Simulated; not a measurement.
# Ga8Sb8, r2SCAN: a self-consistent calculation at fixed positions

Program: an electronic-structure code (development build), plane waves with its own PAW datasets. The cell is a slab in vacuum. It was generated, and needn't be a real material.

## Input

Lengths are in Å, energies in eV and positions fractional. Keys for the starting density, mixing and convergence are left out.

```yaml
crystal:
  lattice:
    - [4.236608, 0.0, 0.0]
    - [-0.029279, 4.243413, 0.0]
    - [0.0, 0.0, 39.96737496]
  atoms:
    - { symbol: Ga, position: [0.116695, 0.882075, 0.21267346] }
    - { symbol: Ga, position: [0.600251, 0.396685, 0.28966844] }
    - { symbol: Ga, position: [0.127384, 0.948016, 0.36726213] }
    - { symbol: Ga, position: [0.606146, 0.444886, 0.4443994] }
    - { symbol: Ga, position: [0.099997, 0.965301, 0.51921941] }
    - { symbol: Ga, position: [0.58173, 0.504556, 0.59496706] }
    - { symbol: Ga, position: [0.096907, 0.017508, 0.67298946] }
    - { symbol: Ga, position: [0.591117, 0.547206, 0.74913626] }
    - { symbol: Sb, position: [0.621683, 0.89122, 0.25147631] }
    - { symbol: Sb, position: [0.112298, 0.430559, 0.32627046] }
    - { symbol: Sb, position: [0.619036, 0.92555, 0.40265194] }
    - { symbol: Sb, position: [0.096768, 0.467375, 0.48070483] }
    - { symbol: Sb, position: [0.600542, 0.983218, 0.55826803] }
    - { symbol: Sb, position: [0.089156, 0.513744, 0.63352137] }
    - { symbol: Sb, position: [0.580822, 0.053648, 0.71044613] }
    - { symbol: Sb, position: [0.095358, 0.561743, 0.78732654] }
kpoints:
  mp_grid: { grid: [4, 4, 1], shift: [0.0, 0.5, 0.0] }
magnetization:
  spin_polarized: false
scf:
  occupations: { method: methfessel_paxton, width: 0.0153 }
  lower_state_search: "off"
hamiltonian:
  pseudopotentials: { kind: paw }
  xc: r2scan
efield:
  axis: 3
  dipole_correction: true
  amplitude: 0.067
basis:
  ecutwfc: 500
```

## Result

- Free energy: -82315.3118 eV per cell, -5144.7070 eV per atom (its zero depends on the PAW datasets)
- Energy extrapolated to zero smearing: -82315.3117 eV per cell
- Valence electrons: 224
- k-points at the start of the run: 8
- Spin: not polarised

Electrons near each atom are the smooth valence density's integral over a sphere (radii in Å: Ga 1.40, Sb 1.40). The spheres may overlap, only waves up to 11 Å⁻¹ are summed, and the values aren't ionic charges.

| Atom | Electrons |
|---|---|
| Ga 1 | 11.83 |
| Ga 2 | 12.19 |
| Ga 3 | 12.18 |
| Ga 4 | 12.14 |
| Ga 5 | 12.15 |
| Ga 6 | 12.20 |
| Ga 7 | 12.16 |
| Ga 8 | 12.17 |
| Sb 9 | 13.31 |
| Sb 10 | 13.27 |
| Sb 11 | 13.29 |
| Sb 12 | 13.33 |
| Sb 13 | 13.31 |
| Sb 14 | 13.28 |
| Sb 15 | 13.28 |
| Sb 16 | 13.02 |

Long-wave Fourier components of the smooth valence density, as its integral over the cell times exp(-iG·r), in electrons:

| h k l | d, Å | Re | Im |
|---|---|---|---|
| 0 0 1 | 39.967 | -109 | 0.96 |
| 0 0 2 | 19.984 | -37.8 | 0.52 |
| 0 0 3 | 13.322 | 18.6 | 0.03 |
| 0 0 4 | 9.992 | 28.7 | -1.78 |
| 0 0 5 | 7.994 | 4.08 | 0.23 |
| 0 0 6 | 6.661 | -16.3 | 1.09 |
| 0 0 7 | 5.710 | -11.7 | 0.26 |
| 0 0 8 | 4.996 | 4.19 | 0.26 |
| 0 0 9 | 4.441 | 10.5 | -2.68 |
| 0 1 0 | 4.243 | -2.54 | 12.9 |
| 1 0 0 | 4.237 | -1.21 | -1.69 |
| 0 1 1 | 4.220 | 2.96 | -14.5 |
| 0 1 -1 | 4.220 | -3.90 | 20.0 |
| 1 0 1 | 4.213 | 3.39 | -1.01 |

This state isn't known to be the ground state.
